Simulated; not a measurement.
# TaN, PBE with spin-orbit coupling: a self-consistent calculation at fixed positions

Program: an electronic-structure code (development build), plane waves with its own PAW datasets. The cell is a known structure type with other elements put in, at an estimated volume. It was generated, and needn't be a real material.

## Input

Lengths are in Å, energies in eV and positions fractional. Keys for the starting density, mixing and convergence are left out.

```yaml
crystal:
  lattice:
    - [0.0, 2.198613, 2.198613]
    - [2.198613, 0.0, 2.198613]
    - [2.198613, 2.198613, 0.0]
  atoms:
    - { symbol: Ta, position: [0.5, 0.5, 0.5] }
    - { symbol: "N", position: [0.0, 0.0, 0.0] }
kpoints:
  mp_grid: { grid: [7, 7, 7], shift: [0.0, 0.0, 0.0] }
magnetization:
  noncollinear: true
  spin_orbit: true
scf:
  occupations: { method: methfessel_paxton, width: 0.0478 }
hamiltonian:
  pseudopotentials: { kind: paw_fr }
  xc: pbe
basis:
  ecutwfc: 420
```

## Result

- Free energy: -10340.4879 eV per cell, -5170.2440 eV per atom (its zero depends on the PAW datasets)
- Energy extrapolated to zero smearing: -10340.4879 eV per cell
- Valence electrons: 18
- k-points at the start of the run: 20
- Spin: spinor wavefunctions, with every site's spin moment under 0.01 μB

Electrons near each atom are the smooth valence density's integral over a sphere (radii in Å: Ta 1.40, N 1.02). The spheres may overlap, only waves up to 11 Å⁻¹ are summed, and the values aren't ionic charges.

| Atom | Electrons |
|---|---|
| Ta 1 | 11.63 |
| N 2 | 5.14 |

Long-wave Fourier components of the smooth valence density, as its integral over the cell times exp(-iG·r), in electrons:

| h k l | d, Å | Re | Im |
|---|---|---|---|
| 0 0 1 | 2.539 | -2.35 | 0.00 |
| 0 1 0 | 2.539 | -2.35 | 0.00 |
| 1 0 0 | 2.539 | -2.35 | 0.00 |
| 1 1 1 | 2.539 | -2.35 | 0.00 |
| 0 1 1 | 2.199 | 6.57 | 0.00 |
| 1 0 1 | 2.199 | 6.57 | 0.00 |
| 1 1 0 | 2.199 | 6.57 | 0.00 |
| 0 1 -1 | 1.555 | 2.95 | 0.00 |
| 1 0 -1 | 1.555 | 2.95 | 0.00 |
| 1 1 2 | 1.555 | 2.95 | 0.00 |
| 1 2 1 | 1.555 | 2.95 | 0.00 |
| 1 -1 0 | 1.555 | 2.95 | 0.00 |
| 2 1 1 | 1.555 | 2.95 | 0.00 |
| 0 1 2 | 1.326 | -0.22 | 0.00 |

This state isn't known to be the ground state.
